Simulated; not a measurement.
# Li6Tb2Zn4, PBE +U: a self-consistent calculation at fixed positions

Program: an electronic-structure code (development build), plane waves with its own PAW datasets. The cell is a known structure type with other elements put in, at an estimated volume. It was generated, and needn't be a real material.

## Input

Lengths are in Å, energies in eV and positions fractional. Keys for the starting density, mixing and convergence are left out.

```yaml
crystal:
  lattice:
    - [0.0, 7.13761129, 0.0]
    - [4.12090402, 0.0, 0.0]
    - [0.0, 0.0, 6.56394282]
  atoms:
    - { symbol: Li, position: [0.33335, 0.99995, 0.641] }
    - { symbol: Li, position: [0.83335, 0.49995, 0.641] }
    - { symbol: Li, position: [0.16665, 0.50005, 0.359] }
    - { symbol: Li, position: [0.66665, 5.0e-05, 0.359] }
    - { symbol: Li, position: [0.0, 0.0, 0.5] }
    - { symbol: Li, position: [0.5, 0.5, 0.5] }
    - { symbol: Tb, position: [0.0, 0.0, 0.0], spin: 6.0 }
    - { symbol: Tb, position: [0.5, 0.5, 0.0], spin: -6.0 }
    - { symbol: Zn, position: [0.33335, 0.99995, 0.25062] }
    - { symbol: Zn, position: [0.83335, 0.49995, 0.25062] }
    - { symbol: Zn, position: [0.16665, 0.50005, 0.74938] }
    - { symbol: Zn, position: [0.66665, 5.0e-05, 0.74938] }
kpoints:
  mp_grid: { grid: [3, 5, 3], shift: [0.5, 0.0, 0.5] }
magnetization:
  spin_polarized: true
scf:
  occupations: { method: fermi_dirac, width: 0.067 }
hamiltonian:
  pseudopotentials: { kind: paw }
  xc: pbe
  hubbard:
    projectors: all-electron-ortho-atomic
    sites: [{ species: Tb, l: f, u_eff: 2.45 }]
basis:
  ecutwfc: 420
```

## Result

- Free energy: -34391.4364 eV per cell, -2865.9530 eV per atom (its zero depends on the PAW datasets)
- Energy extrapolated to zero smearing: -34391.3818 eV per cell
- Valence electrons: 104
- k-points at the start of the run: 23
- Spin: collinear
- Total spin moment of the cell: about 0.0 μB

Electrons near each atom are the smooth valence density's integral over a sphere (radii in Å: Li 1.40, Tb 1.40, Zn 1.40). The spheres may overlap, only waves up to 11 Å⁻¹ are summed, and the values aren't ionic charges. The spin moments are the program's own, from other spheres that don't overlap.

| Atom | Electrons | Spin moment, μB |
|---|---|---|
| Li 1 | 3.06 | 0.01 |
| Li 2 | 3.06 | -0.01 |
| Li 3 | 3.06 | -0.01 |
| Li 4 | 3.06 | 0.01 |
| Li 5 | 2.85 | 0.00 |
| Li 6 | 2.85 | 0.00 |
| Tb 7 | 16.73 | 6.14 |
| Tb 8 | 16.73 | -6.14 |
| Zn 9 | 11.34 | -0.01 |
| Zn 10 | 11.34 | 0.01 |
| Zn 11 | 11.34 | 0.01 |
| Zn 12 | 11.34 | -0.01 |

Long-wave Fourier components of the smooth valence density, as its integral over the cell times exp(-iG·r), in electrons:

| h k l | d, Å | Re | Im |
|---|---|---|---|
| 0 0 1 | 6.564 | 21.4 | 0.00 |
| 1 1 0 | 3.569 | 7.42 | 0.00 |
| 1 -1 0 | 3.569 | 7.39 | 0.00 |
| 2 0 0 | 3.569 | 7.39 | 0.00 |
| 0 0 2 | 3.282 | -8.54 | 0.00 |
| 1 1 1 | 3.135 | -2.42 | 0.00 |
| 1 1 -1 | 3.135 | 47.0 | 0.00 |
| 1 -1 1 | 3.135 | -2.41 | 0.00 |
| 1 -1 -1 | 3.135 | 46.9 | 0.00 |
| 2 0 1 | 3.135 | 46.9 | 0.00 |
| 2 0 -1 | 3.135 | -2.41 | 0.00 |
| 1 1 2 | 2.416 | 32.1 | 0.00 |
| 1 1 -2 | 2.416 | 42.8 | 0.00 |
| 1 -1 2 | 2.416 | 32.1 | 0.00 |

This state isn't known to be the ground state. An open f shell has many self-consistent states, and a run often ends in a higher one.
